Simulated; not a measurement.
# Ag3Cd3Ce3, PBE: a self-consistent calculation at fixed positions

Program: an electronic-structure code (development build), plane waves with its own PAW datasets. The cell is a known structure type with other elements put in, then strained and with its atoms displaced. It was generated, and needn't be a real material.

## Input

Lengths are in Å, energies in eV and positions fractional. Keys for the starting density, mixing and convergence are left out.

```yaml
crystal:
  lattice:
    - [7.98517, -0.43803, -0.080239]
    - [-4.37193, 7.389328, -0.028831]
    - [-0.042021, -0.041695, 4.106681]
  atoms:
    - { symbol: Ag, position: [0.001635, 0.002101, 0.017233] }
    - { symbol: Cd, position: [0.740825, 0.009594, 0.519125] }
    - { symbol: Cd, position: [0.243786, 0.250789, 0.498026] }
    - { symbol: Cd, position: [0.005012, 0.748291, 0.506221] }
    - { symbol: Ag, position: [0.333259, 0.668194, 0.508892] }
    - { symbol: Ag, position: [0.664776, 0.328508, 0.481925] }
    - { symbol: Ce, position: [0.403179, 0.993209, 0.991647], spin: 1.0 }
    - { symbol: Ce, position: [0.591409, 0.590581, 0.999458], spin: -1.0 }
    - { symbol: Ce, position: [0.995621, 0.409375, 0.996377], spin: 1.0 }
kpoints:
  mp_grid: { grid: [3, 3, 5], shift: [0.5, 0.0, 0.0] }
magnetization:
  spin_polarized: true
scf:
  occupations: { method: fermi_dirac }
hamiltonian:
  pseudopotentials: { kind: paw }
  xc: pbe
basis:
  ecutwfc: 420
```

## Result

- Free energy: -67263.7526 eV per cell, -7473.7503 eV per atom (its zero depends on the PAW datasets)
- Energy extrapolated to zero smearing: -67263.3489 eV per cell
- Valence electrons: 153
- k-points at the start of the run: 23
- Spin: collinear
- Total spin moment of the cell: about 0.9 μB

Electrons near each atom are the smooth valence density's integral over a sphere (radii in Å: Ag 1.40, Cd 1.40, Ce 1.40). The spheres may overlap, only waves up to 11 Å⁻¹ are summed, and the values aren't ionic charges. The spin moments are the program's own, from other spheres that don't overlap.

| Atom | Electrons | Spin moment, μB |
|---|---|---|
| Ag 1 | 18.08 | 0.00 |
| Cd 2 | 18.75 | 0.00 |
| Cd 3 | 18.76 | 0.00 |
| Cd 4 | 18.75 | 0.00 |
| Ag 5 | 18.12 | 0.00 |
| Ag 6 | 18.11 | 0.01 |
| Ce 7 | 9.27 | 0.91 |
| Ce 8 | 9.25 | -0.97 |
| Ce 9 | 9.27 | 0.91 |

Long-wave Fourier components of the smooth valence density, as its integral over the cell times exp(-iG·r), in electrons:

| h k l | d, Å | Re | Im |
|---|---|---|---|
| 1 -1 0 | 7.287 | 8.14 | 0.58 |
| 0 1 0 | 7.138 | 12.0 | -1.11 |
| 1 0 0 | 6.647 | 11.4 | -0.89 |
| 1 -2 0 | 4.292 | 17.2 | 19.0 |
| 0 0 1 | 4.105 | -42.1 | 0.39 |
| 2 -1 0 | 3.975 | 20.6 | -21.2 |
| 1 1 0 | 3.902 | 21.2 | 17.3 |
| 2 -2 0 | 3.643 | -2.61 | -0.69 |
| 0 1 -1 | 3.592 | 11.8 | 0.26 |
| 1 -1 -1 | 3.591 | 15.0 | 1.18 |
| 0 2 0 | 3.569 | -5.29 | -2.11 |
| 1 -1 1 | 3.563 | 8.65 | -2.58 |
| 1 0 -1 | 3.538 | 9.44 | 1.37 |
| 0 1 1 | 3.526 | 6.28 | 1.84 |

This state isn't known to be the ground state. An open f shell has many self-consistent states, and a run often ends in a higher one.
